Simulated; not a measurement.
# Pb2F5Cs2, r2SCAN: a self-consistent calculation at fixed positions

Program: an electronic-structure code (development build), plane waves with its own PAW datasets. The cell is a crystal's, with a point defect. It was generated, and needn't be a real material.

## Input

Lengths are in Å, energies in eV and positions fractional. Keys for the starting density, mixing and convergence are left out.

```yaml
crystal:
  lattice:
    - [4.7829, 0.112182, -4.926619]
    - [0.006454, 4.723492, -0.105728]
    - [4.543598, -0.099275, 4.687317]
  atoms:
    - { symbol: Pb, position: [0.002469, 0.006884, 0.98312] }
    - { symbol: Pb, position: [0.507318, 0.002434, 0.506465] }
    - { symbol: F, position: [0.243818, 0.003501, 0.249593] }
    - { symbol: F, position: [0.752614, 0.018898, 0.749872] }
    - { symbol: F, position: [0.50522, 0.500781, 0.498999] }
    - { symbol: F, position: [0.260301, 0.006763, 0.75103] }
    - { symbol: F, position: [0.747604, 0.996885, 0.245764] }
    - { symbol: Cs, position: [0.001231, 0.505891, 0.497816] }
    - { symbol: Cs, position: [0.495339, 0.501022, 0.989197] }
kpoints:
  mp_grid: { grid: [3, 4, 3], shift: [0.5, 0.5, 0.5] }
magnetization:
  spin_polarized: false
scf:
  occupations: { method: fermi_dirac }
  lower_state_search: "off"
hamiltonian:
  pseudopotentials: { kind: paw }
  xc: r2scan
basis:
  ecutwfc: 500
```

## Result

- Free energy: -39269.8514 eV per cell, -4363.3168 eV per atom (its zero depends on the PAW datasets)
- Energy extrapolated to zero smearing: -39269.8505 eV per cell
- Valence electrons: 81
- k-points at the start of the run: 18
- Spin: not polarised

Electrons near each atom are the smooth valence density's integral over a sphere (radii in Å: Pb 1.40, F 0.96, Cs 1.40). The spheres may overlap, only waves up to 11 Å⁻¹ are summed, and the values aren't ionic charges.

| Atom | Electrons |
|---|---|
| Pb 1 | 11.90 |
| Pb 2 | 11.89 |
| F 3 | 6.71 |
| F 4 | 6.74 |
| F 5 | 6.72 |
| F 6 | 6.72 |
| F 7 | 6.70 |
| Cs 8 | 6.67 |
| Cs 9 | 6.68 |

Long-wave Fourier components of the smooth valence density, as its integral over the cell times exp(-iG·r), in electrons:

| h k l | d, Å | Re | Im |
|---|---|---|---|
| 1 0 0 | 6.861 | -6.82 | 0.33 |
| 0 0 1 | 6.523 | -6.45 | 2.00 |
| 1 0 -1 | 4.799 | 16.4 | -0.68 |
| 0 1 0 | 4.720 | 29.0 | -1.39 |
| 1 0 1 | 4.659 | 16.3 | -1.03 |
| 1 1 0 | 3.949 | 6.18 | 0.06 |
| 0 1 -1 | 3.878 | 5.22 | -1.45 |
| 1 -1 0 | 3.831 | 5.67 | 0.35 |
| 0 1 1 | 3.772 | 7.20 | 0.60 |
| 1 1 -1 | 3.442 | 18.3 | -1.84 |
| 2 0 0 | 3.430 | 6.86 | -0.94 |
| 1 1 1 | 3.317 | 17.6 | 0.32 |
| 1 -1 1 | 3.314 | 17.6 | 0.13 |
| 1 -1 -1 | 3.293 | 17.4 | 0.80 |

This state isn't known to be the ground state.
